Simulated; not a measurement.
# GeBaGaH, r2SCAN: a self-consistent calculation at fixed positions

Program: an electronic-structure code (development build), plane waves with its own PAW datasets. The cell is strained, with displaced atoms. It was generated, and needn't be a real material.

## Input

Lengths are in Å, energies in eV and positions fractional. Keys for the starting density, mixing and convergence are left out.

```yaml
crystal:
  lattice:
    - [2.214743, 3.780609, -0.038857]
    - [-2.065268, 3.694309, -0.053083]
    - [0.017033, -0.063553, 5.115225]
  atoms:
    - { symbol: Ge, position: [0.354909, 0.335667, 0.450867] }
    - { symbol: Ba, position: [0.006511, 0.970813, 0.042939] }
    - { symbol: Ga, position: [0.660244, 0.701431, 0.565181] }
    - { symbol: H, position: [0.683679, 0.706384, 0.877706] }
kpoints:
  mp_grid: { grid: [5, 5, 4], shift: [0.0, 0.0, 0.0] }
magnetization:
  spin_polarized: false
scf:
  occupations: { method: fermi_dirac }
  lower_state_search: "off"
hamiltonian:
  pseudopotentials: { kind: paw }
  xc: r2scan
basis:
  ecutwfc: 500
```

## Result

- Free energy: -14075.6979 eV per cell, -3518.9245 eV per atom (its zero depends on the PAW datasets)
- Energy extrapolated to zero smearing: -14075.6967 eV per cell
- Valence electrons: 38
- k-points at the start of the run: 51
- Spin: not polarised

Electrons near each atom are the smooth valence density's integral over a sphere (radii in Å: Ge 1.40, Ba 1.40, Ga 1.40, H 0.66). The spheres may overlap, only waves up to 11 Å⁻¹ are summed, and the values aren't ionic charges.

| Atom | Electrons |
|---|---|
| Ge 1 | 13.10 |
| Ba 2 | 7.43 |
| Ga 3 | 12.29 |
| H 4 | 0.73 |

Long-wave Fourier components of the smooth valence density, as its integral over the cell times exp(-iG·r), in electrons:

| h k l | d, Å | Re | Im |
|---|---|---|---|
| 0 0 1 | 5.114 | -14.9 | -0.38 |
| 1 0 0 | 3.778 | -7.67 | 0.44 |
| 1 1 0 | 3.734 | -6.45 | 2.65 |
| 0 1 0 | 3.649 | -4.25 | 1.87 |
| 1 1 -1 | 3.052 | 5.71 | 0.45 |
| 1 0 -1 | 3.047 | 19.4 | 1.86 |
| 1 0 1 | 3.030 | 7.32 | -0.62 |
| 0 1 -1 | 2.997 | 16.7 | 1.66 |
| 1 1 1 | 2.981 | 17.5 | -4.63 |
| 0 1 1 | 2.945 | 3.85 | 0.50 |
| 0 0 2 | 2.557 | 14.7 | -1.53 |
| 2 1 0 | 2.190 | 16.8 | -3.33 |
| 1 -1 0 | 2.139 | 16.4 | 0.73 |
| 1 1 -2 | 2.135 | 3.39 | 1.36 |

This state isn't known to be the ground state.
